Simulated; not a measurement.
# Se2HoRb, PBE: a self-consistent calculation at fixed positions

Program: an electronic-structure code (development build), plane waves with its own PAW datasets. The cell is strained, with displaced atoms. It was generated, and needn't be a real material.

## Input

Lengths are in Å, energies in eV and positions fractional. Keys for the starting density, mixing and convergence are left out.

```yaml
crystal:
  lattice:
    - [1.976418, 3.674, -0.038588]
    - [-2.06384, 3.724474, -0.070398]
    - [-1.974802, 1.139827, 7.898761]
  atoms:
    - { symbol: Se, position: [0.197427, 0.574645, 0.704676] }
    - { symbol: Se, position: [0.82224, 0.463462, 0.318841] }
    - { symbol: Ho, position: [0.531878, 0.025555, 0.515942] }
    - { symbol: Rb, position: [0.010662, 0.960694, 0.003938] }
kpoints:
  mp_grid: { grid: [5, 5, 3], shift: [0.5, 0.5, 0.5] }
magnetization:
  spin_polarized: false
scf:
  occupations: { method: fermi_dirac }
  lower_state_search: "off"
hamiltonian:
  pseudopotentials: { kind: paw }
  xc: pbe
basis:
  ecutwfc: 420
```

## Result

- Free energy: -25528.4406 eV per cell, -6382.1102 eV per atom (its zero depends on the PAW datasets)
- Energy extrapolated to zero smearing: -25528.1007 eV per cell
- Valence electrons: 62
- k-points at the start of the run: 38
- Spin: not polarised

Electrons near each atom are the smooth valence density's integral over a sphere (radii in Å: Se 1.40, Ho 1.40, Rb 1.40). The spheres may overlap, only waves up to 11 Å⁻¹ are summed, and the values aren't ionic charges.

| Atom | Electrons |
|---|---|
| Se 1 | 15.16 |
| Se 2 | 15.08 |
| Ho 3 | 18.97 |
| Rb 4 | 7.48 |

Long-wave Fourier components of the smooth valence density, as its integral over the cell times exp(-iG·r), in electrons:

| h k l | d, Å | Re | Im |
|---|---|---|---|
| 0 0 1 | 7.930 | -22.1 | 2.52 |
| 0 0 2 | 3.965 | 1.95 | -0.59 |
| 1 1 0 | 3.670 | -10.2 | 6.53 |
| 0 1 1 | 3.527 | -9.29 | 4.90 |
| 1 1 1 | 3.502 | -3.14 | -0.28 |
| 1 0 0 | 3.471 | -0.39 | 2.04 |
| 0 1 0 | 3.455 | -2.89 | 1.52 |
| 1 0 -1 | 3.367 | -4.20 | -1.95 |
| 1 1 -1 | 3.182 | 39.6 | -5.05 |
| 0 1 2 | 3.031 | 36.7 | -9.43 |
| 1 0 1 | 3.021 | 33.1 | -6.57 |
| 0 1 -1 | 2.900 | 4.50 | 1.25 |
| 1 1 2 | 2.879 | 6.63 | 2.79 |
| 1 0 -2 | 2.826 | -2.50 | 0.53 |

This state isn't known to be the ground state.
